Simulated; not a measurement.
# Si2Ru2Sm2, r2SCAN: a self-consistent calculation at fixed positions

Program: an electronic-structure code (development build), plane waves with its own PAW datasets. The cell matches entry 1536476 of the Crystallography Open Database, at 1.045 times its volume per atom.

## Input

Lengths are in Å, energies in eV and positions fractional. Keys for the starting density, mixing and convergence are left out.

```yaml
crystal:
  lattice:
    - [4.24496401, 0.0, 0.0]
    - [0.0, 4.24496401, 0.0]
    - [0.0, 0.0, 6.78504169]
  atoms:
    - { symbol: Si, position: [0.25, 0.25, 0.175] }
    - { symbol: Si, position: [0.75, 0.75, 0.825] }
    - { symbol: Ru, position: [0.75, 0.25, 0.0], spin: 2.0 }
    - { symbol: Ru, position: [0.25, 0.75, 0.0], spin: 2.0 }
    - { symbol: Sm, position: [0.25, 0.25, 0.679], spin: 5.0 }
    - { symbol: Sm, position: [0.75, 0.75, 0.321], spin: 5.0 }
kpoints:
  mp_grid: { grid: [4, 4, 3], shift: [0.0, 0.0, 0.5] }
magnetization:
  spin_polarized: true
scf:
  occupations: { method: gaussian, width: 0.1839 }
hamiltonian:
  pseudopotentials: { kind: paw }
  xc: r2scan
basis:
  ecutwfc: 500
```

## Result

- Free energy: -29580.5929 eV per cell, -4930.0988 eV per atom (its zero depends on the PAW datasets)
- Energy extrapolated to zero smearing: -29580.5350 eV per cell
- Valence electrons: 72
- k-points at the start of the run: 26 (the crystal's symmetry wasn't imposed)
- Spin: collinear
- Total spin moment of the cell: about 12.1 μB

Electrons near each atom are the smooth valence density's integral over a sphere (radii in Å: Si 1.40, Ru 1.40, Sm 1.40). The spheres may overlap, only waves up to 11 Å⁻¹ are summed, and the values aren't ionic charges. The spin moments are the program's own, from other spheres that don't overlap.

| Atom | Electrons | Spin moment, μB |
|---|---|---|
| Si 1 | 3.77 | -0.02 |
| Si 2 | 3.77 | -0.02 |
| Ru 3 | 15.46 | -0.04 |
| Ru 4 | 15.46 | -0.04 |
| Sm 5 | 13.76 | 5.62 |
| Sm 6 | 13.76 | 5.62 |

Long-wave Fourier components of the smooth valence density, as its integral over the cell times exp(-iG·r), in electrons:

| h k l | d, Å | Re | Im |
|---|---|---|---|
| 0 0 1 | 6.785 | 19.9 | 0.00 |
| 0 1 1 | 3.599 | 15.4 | 0.00 |
| 0 1 -1 | 3.599 | -15.3 | 0.00 |
| 1 0 1 | 3.599 | 15.3 | 0.00 |
| 1 0 -1 | 3.599 | -15.3 | 0.00 |
| 0 0 2 | 3.393 | 7.34 | 0.00 |
| 1 1 0 | 3.002 | -0.24 | 0.00 |
| 1 -1 0 | 3.002 | 0.24 | 0.00 |
| 1 1 1 | 2.745 | 23.9 | 0.00 |
| 1 1 -1 | 2.745 | 23.9 | 0.00 |
| 1 -1 1 | 2.745 | -23.9 | 0.00 |
| 1 -1 -1 | 2.745 | -23.9 | 0.00 |
| 0 1 2 | 2.650 | -13.0 | 0.00 |
| 0 1 -2 | 2.650 | 13.0 | 0.00 |

This state isn't known to be the ground state. An open f shell has many self-consistent states, and a run often ends in a higher one.
